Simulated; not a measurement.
# Bi4Se6, a composed functional: a self-consistent calculation at fixed positions

Program: an electronic-structure code (development build), plane waves with its own PAW datasets. The cell is a known structure type with other elements put in, then strained and with its atoms displaced. It was generated, and needn't be a real material.

## Input

Lengths are in Å, energies in eV and positions fractional. Keys for the starting density, mixing and convergence are left out.

```yaml
crystal:
  lattice:
    - [6.457854, -0.133266, -0.139936]
    - [-0.133266, 6.075642, 0.086367]
    - [-0.139936, 0.086367, 6.427636]
  atoms:
    - { symbol: Bi, position: [0.482757, 0.492373, 0.488519] }
    - { symbol: Bi, position: [0.540099, 0.018676, 0.0393] }
    - { symbol: Bi, position: [0.014837, 0.025924, 0.518841] }
    - { symbol: Bi, position: [0.008568, 0.490413, 0.045985] }
    - { symbol: Se, position: [0.247827, 0.755971, 0.764543] }
    - { symbol: Se, position: [0.247507, 0.744709, 0.259928] }
    - { symbol: Se, position: [0.742542, 0.259369, 0.777143] }
    - { symbol: Se, position: [0.233912, 0.244133, 0.72514] }
    - { symbol: Se, position: [0.738984, 0.228045, 0.261747] }
    - { symbol: Se, position: [0.793205, 0.78107, 0.224443] }
kpoints:
  mp_grid: { grid: [3, 3, 3], shift: [0.5, 0.0, 0.0] }
magnetization:
  spin_polarized: false
scf:
  occupations: { method: fermi_dirac }
  lower_state_search: "off"
hamiltonian:
  pseudopotentials: { kind: paw }
  xc:
    exchange: { pbe: { weight: 1.0, kappa: 1.038, mu: 0.1915 } }
    correlation: pbesol
basis:
  ecutwfc: 420
```

## Result

- Free energy: -82249.9765 eV per cell, -8224.9977 eV per atom (its zero depends on the PAW datasets)
- Energy extrapolated to zero smearing: -82249.9090 eV per cell
- Valence electrons: 156
- k-points at the start of the run: 14
- Spin: not polarised

Electrons near each atom are the smooth valence density's integral over a sphere (radii in Å: Bi 1.40, Se 1.40). The spheres may overlap, only waves up to 11 Å⁻¹ are summed, and the values aren't ionic charges.

| Atom | Electrons |
|---|---|
| Bi 1 | 12.86 |
| Bi 2 | 13.20 |
| Bi 3 | 13.08 |
| Bi 4 | 12.96 |
| Se 5 | 15.06 |
| Se 6 | 15.30 |
| Se 7 | 15.23 |
| Se 8 | 15.35 |
| Se 9 | 15.55 |
| Se 10 | 15.30 |

Long-wave Fourier components of the smooth valence density, as its integral over the cell times exp(-iG·r), in electrons:

| h k l | d, Å | Re | Im |
|---|---|---|---|
| 1 0 0 | 6.449 | 4.50 | -0.60 |
| 0 0 1 | 6.421 | 1.10 | -6.26 |
| 0 1 0 | 6.070 | 4.30 | -4.90 |
| 1 0 -1 | 4.650 | -26.0 | 9.72 |
| 1 -1 0 | 4.515 | -26.5 | 3.00 |
| 0 1 1 | 4.470 | 26.0 | 2.42 |
| 1 0 1 | 4.457 | 26.7 | 8.79 |
| 0 1 -1 | 4.354 | -25.0 | 4.83 |
| 1 1 0 | 4.331 | 27.8 | 9.67 |
| 1 -1 -1 | 3.782 | -41.1 | -5.30 |
| 1 -1 1 | 3.611 | -36.1 | 5.94 |
| 1 1 -1 | 3.607 | -45.6 | 0.81 |
| 1 1 1 | 3.574 | -22.0 | 8.86 |
| 2 0 0 | 3.224 | -34.0 | -4.47 |

This state isn't known to be the ground state.
